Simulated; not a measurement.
# Pb2Ca2RhGa2Li, a composed functional +U: a self-consistent calculation at fixed positions

Program: an electronic-structure code (development build), plane waves with its own PAW datasets. The cell is a stack of two films. It was generated, and needn't be a real material.

## Input

Lengths are in Å, energies in eV and positions fractional. Keys for the starting density, mixing and convergence are left out.

```yaml
crystal:
  lattice:
    - [4.279364, -0.029523, -0.026052]
    - [2.16525, -3.846957, -0.01599]
    - [-0.067681, 0.00889, 10.88357]
  atoms:
    - { symbol: Pb, position: [0.639195, 0.152825, 0.24812] }
    - { symbol: Pb, position: [0.961476, 0.498671, 0.565402] }
    - { symbol: Ca, position: [0.975152, 0.500788, 0.072689] }
    - { symbol: Ca, position: [0.301458, 0.834254, 0.404215] }
    - { symbol: Rh, position: [0.082684, 0.157257, 0.887545] }
    - { symbol: Ga, position: [0.414079, 0.508825, 0.952807] }
    - { symbol: Ga, position: [0.746154, 0.842322, 0.809154] }
    - { symbol: Li, position: [0.396987, 0.51007, 0.73192] }
kpoints:
  mp_grid: { grid: [5, 5, 2], shift: [0.0, 0.0, 0.0] }
magnetization:
  spin_polarized: false
scf:
  occupations: { method: cold, width: 0.0213 }
  lower_state_search: "off"
hamiltonian:
  pseudopotentials: { kind: paw }
  xc: { exchange: rpw86, correlation: pbe }
  hubbard:
    projectors: all-electron-ortho-atomic
    sites: [{ species: Rh, l: d, u_eff: 1.56 }]
basis:
  ecutwfc: 420
```

## Result

- Free energy: -41930.7402 eV per cell, -5241.3425 eV per atom (its zero depends on the PAW datasets)
- Energy extrapolated to zero smearing: -41930.7402 eV per cell
- Valence electrons: 94
- k-points at the start of the run: 26
- Spin: not polarised

Electrons near each atom are the smooth valence density's integral over a sphere (radii in Å: Pb 1.40, Ca 1.40, Rh 1.40, Ga 1.40, Li 1.40). The spheres may overlap, only waves up to 11 Å⁻¹ are summed, and the values aren't ionic charges.

| Atom | Electrons |
|---|---|
| Pb 1 | 12.17 |
| Pb 2 | 12.10 |
| Ca 3 | 8.92 |
| Ca 4 | 8.57 |
| Rh 5 | 16.47 |
| Ga 6 | 12.31 |
| Ga 7 | 12.06 |
| Li 8 | 2.96 |

Eigenvalues of the Hubbard occupation matrices (for one spin):

- Rh 5 4d: 0.80 0.82 0.89 0.90 0.93

Long-wave Fourier components of the smooth valence density, as its integral over the cell times exp(-iG·r), in electrons:

| h k l | d, Å | Re | Im |
|---|---|---|---|
| 0 0 1 | 10.883 | 17.4 | 11.4 |
| 0 0 2 | 5.441 | 5.14 | 20.6 |
| 0 1 0 | 3.832 | -7.06 | -3.38 |
| 1 1 0 | 3.758 | -5.76 | -0.78 |
| 1 0 0 | 3.715 | 7.76 | 1.32 |
| 0 0 3 | 3.628 | -8.80 | 16.6 |
| 0 1 -1 | 3.616 | 2.97 | -5.85 |
| 0 1 1 | 3.613 | -7.96 | -11.9 |
| 1 1 -1 | 3.565 | -2.39 | 10.4 |
| 1 1 1 | 3.539 | 11.1 | -6.28 |
| 1 0 -1 | 3.526 | -0.75 | -11.7 |
| 1 0 1 | 3.505 | -0.10 | 8.05 |
| 0 1 -2 | 3.135 | -19.9 | -16.5 |
| 0 1 2 | 3.131 | -22.1 | 18.9 |

This state isn't known to be the ground state.
